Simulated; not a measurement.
# N2Tb4S3, PBE: a self-consistent calculation at fixed positions

Program: an electronic-structure code (development build), plane waves with its own PAW datasets. The cell is a known structure type with other elements put in, at an estimated volume. It was generated, and needn't be a real material.

## Input

Lengths are in Å, energies in eV and positions fractional. Keys for the starting density, mixing and convergence are left out.

```yaml
crystal:
  lattice:
    - [0.0, 3.889343, 0.0]
    - [6.545841, -1.944671, 0.0]
    - [0.159986, 1.944671, -7.749613]
  atoms:
    - { symbol: "N", position: [0.2874, 0.9347, 0.3599] }
    - { symbol: "N", position: [0.7126, 0.0653, 0.6401] }
    - { symbol: Tb, position: [0.2943, 0.73032, 0.14172] }
    - { symbol: Tb, position: [0.7057, 0.26968, 0.85828] }
    - { symbol: S, position: [0.389, 0.5587, 0.7807] }
    - { symbol: S, position: [0.611, 0.4413, 0.2193] }
    - { symbol: S, position: [0.0, 0.0, 0.0] }
    - { symbol: Tb, position: [0.10692, 0.86064, 0.6468] }
    - { symbol: Tb, position: [0.89308, 0.13936, 0.3532] }
kpoints:
  mp_grid: { grid: [5, 3, 3], shift: [0.5, 0.5, 0.0] }
magnetization:
  spin_polarized: false
scf:
  occupations: { method: fermi_dirac, width: 0.1253 }
  lower_state_search: "off"
hamiltonian:
  pseudopotentials: { kind: paw }
  xc: pbe
basis:
  ecutwfc: 420
```

## Result

- Free energy: -43245.4188 eV per cell, -4805.0465 eV per atom (its zero depends on the PAW datasets)
- Energy extrapolated to zero smearing: -43243.4239 eV per cell
- Valence electrons: 104
- k-points at the start of the run: 23
- Spin: not polarised

Electrons near each atom are the smooth valence density's integral over a sphere (radii in Å: N 1.02, Tb 1.40, S 1.32). The spheres may overlap, only waves up to 11 Å⁻¹ are summed, and the values aren't ionic charges.

| Atom | Electrons |
|---|---|
| N 1 | 4.81 |
| N 2 | 4.81 |
| Tb 3 | 16.93 |
| Tb 4 | 16.93 |
| S 5 | 5.35 |
| S 6 | 5.35 |
| S 7 | 5.41 |
| Tb 8 | 16.92 |
| Tb 9 | 16.92 |

Long-wave Fourier components of the smooth valence density, as its integral over the cell times exp(-iG·r), in electrons:

| h k l | d, Å | Re | Im |
|---|---|---|---|
| 0 0 1 | 7.750 | 2.16 | 0.00 |
| 0 1 0 | 6.544 | 21.5 | 0.00 |
| 0 1 1 | 5.052 | -12.3 | 0.00 |
| 0 1 -1 | 4.950 | -21.1 | 0.00 |
| 0 0 2 | 3.875 | -18.0 | 0.00 |
| 1 0 1 | 3.630 | -21.5 | 0.00 |
| 1 -1 0 | 3.630 | -21.5 | 0.00 |
| 1 0 0 | 3.620 | 9.53 | 0.00 |
| 1 -1 1 | 3.620 | 9.53 | 0.00 |
| 0 1 2 | 3.365 | 42.9 | 0.00 |
| 0 1 -2 | 3.304 | -35.2 | 0.00 |
| 0 2 0 | 3.272 | -15.6 | 0.00 |
| 0 2 1 | 3.037 | -26.7 | 0.00 |
| 1 0 2 | 3.032 | -24.8 | 0.00 |

This state isn't known to be the ground state.
